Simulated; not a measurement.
# MoI2Rh2, a composed functional: a self-consistent calculation at fixed positions

Program: an electronic-structure code (development build), plane waves with its own PAW datasets. The cell is a known structure type with other elements put in, at an estimated volume. It was generated, and needn't be a real material.

## Input

Lengths are in Å, energies in eV and positions fractional. Keys for the starting density, mixing and convergence are left out.

```yaml
crystal:
  lattice:
    - [0.0, 4.74377814, 0.0]
    - [4.74377814, 0.0, 0.0]
    - [2.37188857, 2.37188857, -5.5733455]
  atoms:
    - { symbol: Mo, position: [0.0, 0.0, 0.0] }
    - { symbol: I, position: [0.375, 0.375, 0.25] }
    - { symbol: I, position: [0.625, 0.625, 0.75] }
    - { symbol: Rh, position: [0.75, 0.25, 0.5] }
    - { symbol: Rh, position: [0.25, 0.75, 0.5] }
kpoints:
  mp_grid: { grid: [4, 4, 3], shift: [0.0, 0.0, 0.5] }
magnetization:
  spin_polarized: false
scf:
  occupations: { method: fermi_dirac }
  lower_state_search: "off"
hamiltonian:
  pseudopotentials: { kind: paw }
  xc: { exchange: { slater: 0.35, rpbe: 0.65 }, correlation: lda }
basis:
  ecutwfc: 420
```

## Result

- Free energy: -32743.9632 eV per cell, -6548.7926 eV per atom (its zero depends on the PAW datasets)
- Energy extrapolated to zero smearing: -32743.7871 eV per cell
- Valence electrons: 82
- k-points at the start of the run: 17
- Spin: not polarised

Electrons near each atom are the smooth valence density's integral over a sphere (radii in Å: Mo 1.40, I 1.40, Rh 1.40). The spheres may overlap, only waves up to 11 Å⁻¹ are summed, and the values aren't ionic charges.

| Atom | Electrons |
|---|---|
| Mo 1 | 12.09 |
| I 2 | 15.13 |
| I 3 | 15.13 |
| Rh 4 | 16.08 |
| Rh 5 | 16.08 |

Long-wave Fourier components of the smooth valence density, as its integral over the cell times exp(-iG·r), in electrons:

| h k l | d, Å | Re | Im |
|---|---|---|---|
| 0 0 1 | 5.573 | -18.0 | 0.00 |
| 0 1 0 | 4.365 | -7.95 | 0.00 |
| 0 1 1 | 4.365 | -7.95 | 0.00 |
| 1 0 0 | 4.365 | -7.95 | 0.00 |
| 1 0 1 | 4.365 | -7.95 | 0.00 |
| 1 -1 0 | 3.354 | 7.04 | 0.00 |
| 1 1 1 | 3.354 | 7.04 | 0.00 |
| 0 1 -1 | 2.925 | 21.4 | 0.00 |
| 1 0 -1 | 2.925 | 21.4 | 0.00 |
| 0 1 2 | 2.925 | 21.4 | 0.00 |
| 1 0 2 | 2.925 | 21.4 | 0.00 |
| 1 1 0 | 2.874 | 28.1 | 0.00 |
| 1 1 2 | 2.874 | 28.1 | 0.00 |
| 1 -1 1 | 2.874 | 28.1 | 0.00 |

This state isn't known to be the ground state.
